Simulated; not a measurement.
# Rb4F12V4, PBE: a self-consistent calculation at fixed positions

Program: an electronic-structure code (development build), plane waves with its own PAW datasets. The cell is a slab in vacuum. It was generated, and needn't be a real material.

## Input

Lengths are in Å, energies in eV and positions fractional. Keys for the starting density, mixing and convergence are left out.

```yaml
crystal:
  lattice:
    - [4.225364, 0.0, 0.0]
    - [-0.292901, 4.240073, 0.0]
    - [0.0, 0.0, 28.703661]
  atoms:
    - { symbol: Rb, position: [0.026367, 0.001371, 0.035692] }
    - { symbol: Rb, position: [0.09517, 0.940668, 0.185462] }
    - { symbol: Rb, position: [0.186283, 0.927516, 0.334814] }
    - { symbol: Rb, position: [0.248343, 0.88068, 0.480787] }
    - { symbol: F, position: [0.519419, 0.494874, 0.034985] }
    - { symbol: F, position: [0.601986, 0.474286, 0.187164] }
    - { symbol: F, position: [0.679053, 0.406927, 0.334258] }
    - { symbol: F, position: [0.741537, 0.37637, 0.481805] }
    - { symbol: F, position: [0.060939, 0.47542, 0.11032] }
    - { symbol: F, position: [0.144846, 0.430948, 0.261767] }
    - { symbol: F, position: [0.187057, 0.381621, 0.406608] }
    - { symbol: F, position: [0.268679, 0.378539, 0.553679] }
    - { symbol: F, position: [0.571199, 0.97045, 0.108625] }
    - { symbol: F, position: [0.646749, 0.929136, 0.260586] }
    - { symbol: F, position: [0.711581, 0.895181, 0.407497] }
    - { symbol: F, position: [0.810918, 0.857356, 0.555975] }
    - { symbol: V, position: [0.554664, 0.476842, 0.111224] }
    - { symbol: V, position: [0.644476, 0.435856, 0.258873] }
    - { symbol: V, position: [0.716226, 0.385119, 0.407705] }
    - { symbol: V, position: [0.791562, 0.347483, 0.55576] }
kpoints:
  mp_grid: { grid: [4, 4, 1], shift: [0.0, 0.0, 0.0] }
magnetization:
  spin_polarized: false
scf:
  occupations: { method: fermi_dirac }
  lower_state_search: "off"
hamiltonian:
  pseudopotentials: { kind: paw }
  xc: pbe
basis:
  ecutwfc: 420
```

## Result

- Free energy: -34430.8911 eV per cell, -1721.5446 eV per atom (its zero depends on the PAW datasets)
- Energy extrapolated to zero smearing: -34430.3543 eV per cell
- Valence electrons: 172
- k-points at the start of the run: 10
- Spin: not polarised

Electrons near each atom are the smooth valence density's integral over a sphere (radii in Å: Rb 1.40, F 0.96, V 1.40). The spheres may overlap, only waves up to 11 Å⁻¹ are summed, and the values aren't ionic charges.

| Atom | Electrons |
|---|---|
| Rb 1 | 7.45 |
| Rb 2 | 7.48 |
| Rb 3 | 7.48 |
| Rb 4 | 7.48 |
| F 5 | 6.66 |
| F 6 | 6.70 |
| F 7 | 6.70 |
| F 8 | 6.70 |
| F 9 | 6.70 |
| F 10 | 6.70 |
| F 11 | 6.72 |
| F 12 | 6.69 |
| F 13 | 6.70 |
| F 14 | 6.70 |
| F 15 | 6.71 |
| F 16 | 6.68 |
| V 17 | 12.04 |
| V 18 | 12.11 |
| V 19 | 12.16 |
| V 20 | 11.96 |

Long-wave Fourier components of the smooth valence density, as its integral over the cell times exp(-iG·r), in electrons:

| h k l | d, Å | Re | Im |
|---|---|---|---|
| 0 0 1 | 28.704 | -30.9 | -83.3 |
| 0 0 2 | 14.352 | 20.2 | -16.1 |
| 0 0 3 | 9.568 | -17.6 | -9.83 |
| 0 0 4 | 7.176 | 2.00 | -24.6 |
| 0 0 5 | 5.741 | -2.27 | 0.91 |
| 0 0 6 | 4.784 | -32.4 | -13.3 |
| 0 1 0 | 4.240 | -34.2 | -20.1 |
| 1 0 0 | 4.215 | -13.9 | 31.9 |
| 0 1 1 | 4.195 | -1.57 | 31.6 |
| 0 1 -1 | 4.195 | 10.1 | -4.99 |
| 1 0 1 | 4.171 | 3.37 | -0.38 |
| 1 0 -1 | 4.171 | -23.1 | -29.8 |
| 0 0 7 | 4.101 | 24.4 | 32.6 |
| 0 1 2 | 4.066 | 2.17 | 0.78 |

This state isn't known to be the ground state.
